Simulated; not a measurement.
# Eu2Cl2O4H4, PBE: a self-consistent calculation at fixed positions

Program: an electronic-structure code (development build), plane waves with its own PAW datasets. The cell is strained, with displaced atoms. It was generated, and needn't be a real material.

## Input

Lengths are in Å, energies in eV and positions fractional. Keys for the starting density, mixing and convergence are left out.

```yaml
crystal:
  lattice:
    - [6.160117, 0.021796, 0.07732]
    - [0.013381, 3.893411, -0.027662]
    - [-2.450056, -0.054581, 6.449584]
  atoms:
    - { symbol: Eu, position: [0.310094, 0.244572, 0.141581] }
    - { symbol: Eu, position: [0.699619, 0.757316, 0.872631] }
    - { symbol: Cl, position: [0.226562, 0.754777, 0.433091] }
    - { symbol: Cl, position: [0.757798, 0.234004, 0.563476] }
    - { symbol: O, position: [0.096907, 0.748605, 0.913715] }
    - { symbol: O, position: [0.901617, 0.255935, 0.081346] }
    - { symbol: O, position: [0.577396, 0.745777, 0.165521] }
    - { symbol: O, position: [0.431458, 0.256967, 0.833901] }
    - { symbol: H, position: [0.070008, 0.743442, 0.768919] }
    - { symbol: H, position: [0.933749, 0.243949, 0.231487] }
    - { symbol: H, position: [0.683472, 0.749748, 0.294274] }
    - { symbol: H, position: [0.309591, 0.261669, 0.702265] }
kpoints:
  mp_grid: { grid: [3, 5, 3], shift: [0.0, 0.5, 0.0] }
magnetization:
  spin_polarized: false
scf:
  occupations: { method: fermi_dirac }
  lower_state_search: "off"
hamiltonian:
  pseudopotentials: { kind: paw }
  xc: pbe
basis:
  ecutwfc: 420
```

## Result

- Free energy: -22024.7391 eV per cell, -1835.3949 eV per atom (its zero depends on the PAW datasets)
- Energy extrapolated to zero smearing: -22023.9620 eV per cell
- Valence electrons: 76
- k-points at the start of the run: 23
- Spin: not polarised

Electrons near each atom are the smooth valence density's integral over a sphere (radii in Å: Eu 1.40, Cl 1.28, O 0.95, H 0.66). The spheres may overlap, only waves up to 11 Å⁻¹ are summed, and the values aren't ionic charges.

| Atom | Electrons |
|---|---|
| Eu 1 | 14.56 |
| Eu 2 | 14.60 |
| Cl 3 | 6.22 |
| Cl 4 | 6.22 |
| O 5 | 5.84 |
| O 6 | 5.82 |
| O 7 | 5.90 |
| O 8 | 5.83 |
| H 9 | 1.09 |
| H 10 | 1.00 |
| H 11 | 1.24 |
| H 12 | 1.07 |

Long-wave Fourier components of the smooth valence density, as its integral over the cell times exp(-iG·r), in electrons:

| h k l | d, Å | Re | Im |
|---|---|---|---|
| 0 0 1 | 6.479 | 23.4 | -0.81 |
| 1 0 0 | 5.786 | -8.41 | 0.64 |
| 1 0 -1 | 5.317 | 10.1 | 0.52 |
| 0 1 0 | 3.893 | 0.90 | 0.03 |
| 1 0 1 | 3.727 | -14.0 | 1.56 |
| 1 0 -2 | 3.361 | 14.4 | 1.05 |
| 0 1 -1 | 3.358 | 8.60 | 0.58 |
| 0 1 1 | 3.316 | -9.09 | 0.78 |
| 0 0 2 | 3.240 | 1.03 | 0.45 |
| 1 1 0 | 3.232 | -10.7 | 1.49 |
| 1 -1 0 | 3.228 | 10.5 | -0.69 |
| 1 1 -1 | 3.161 | -8.61 | -1.08 |
| 1 -1 -1 | 3.122 | 9.96 | 0.48 |
| 2 0 -1 | 3.062 | -4.49 | 0.45 |

This state isn't known to be the ground state.
